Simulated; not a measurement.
# Sb2Na2Ti2O, HSE06: a self-consistent calculation at fixed positions

Program: an electronic-structure code (development build), plane waves with its own PAW datasets. The cell is strained, with displaced atoms. It was generated, and needn't be a real material.

## Input

Lengths are in Å, energies in eV and positions fractional. Keys for the starting density, mixing and convergence are left out.

```yaml
crystal:
  lattice:
    - [-0.009701, 4.233762, -0.02047]
    - [4.218981, -0.009701, -0.056438]
    - [2.217159, 2.152842, -8.298324]
  atoms:
    - { symbol: Sb, position: [0.120908, 0.117911, 0.754011] }
    - { symbol: Sb, position: [0.883752, 0.87978, 0.239163] }
    - { symbol: Na, position: [0.313474, 0.318265, 0.360846] }
    - { symbol: Na, position: [0.68151, 0.682213, 0.634441] }
    - { symbol: Ti, position: [0.49117, 0.007631, 0.004242] }
    - { symbol: Ti, position: [0.000436, 0.503404, 0.005894] }
    - { symbol: O, position: [0.497478, 0.495837, 0.999496] }
kpoints:
  mp_grid: { grid: [3, 3, 1], shift: [0, 0, 0] }
magnetization:
  spin_polarized: false
scf:
  occupations: { method: fermi_dirac, width: 0.0354 }
hamiltonian:
  pseudopotentials: { kind: paw }
  xc: hse06
basis:
  ecutwfc: 420
```

## Result

The hybrid ran on the mesh above. Its free energy and density were then corrected to a 5×5×2 mesh, by adding the change that a PBE run showed between the two meshes.

- Free energy: -21521.1580 eV per cell, -3074.4511 eV per atom (its zero depends on the PAW datasets)
- Valence electrons: 78
- k-points at the start of the run: 5
- Spin: not polarised

Electrons near each atom are the smooth valence density's integral over a sphere (radii in Å: Sb 1.40, Na 1.40, Ti 1.40, O 0.95). The spheres may overlap, only waves up to 11 Å⁻¹ are summed, and the values aren't ionic charges.

| Atom | Electrons |
|---|---|
| Sb 1 | 13.23 |
| Sb 2 | 13.30 |
| Na 3 | 8.27 |
| Na 4 | 8.27 |
| Ti 5 | 10.89 |
| Ti 6 | 10.86 |
| O 7 | 5.72 |

Long-wave Fourier components of the smooth valence density, as its integral over the cell times exp(-iG·r), in electrons:

| h k l | d, Å | Re | Im |
|---|---|---|---|
| 0 0 1 | 8.257 | 18.1 | -0.81 |
| 0 0 2 | 4.129 | -1.56 | -2.12 |
| 0 1 1 | 4.113 | 4.60 | 0.06 |
| 1 0 1 | 4.111 | 4.32 | -0.81 |
| 1 0 0 | 4.091 | 5.22 | -0.94 |
| 0 1 0 | 4.060 | 5.00 | -0.23 |
| 0 1 2 | 3.393 | -4.44 | -0.50 |
| 1 0 2 | 3.372 | -4.42 | -0.51 |
| 1 0 -1 | 3.340 | -3.88 | 0.03 |
| 0 1 -1 | 3.305 | -3.82 | -0.42 |
| 1 -1 0 | 2.995 | 21.2 | -1.10 |
| 1 1 1 | 2.981 | 21.1 | 1.42 |
| 1 1 2 | 2.827 | -17.4 | 0.84 |
| 1 -1 -1 | 2.827 | -17.1 | -1.39 |

This state isn't known to be the ground state.
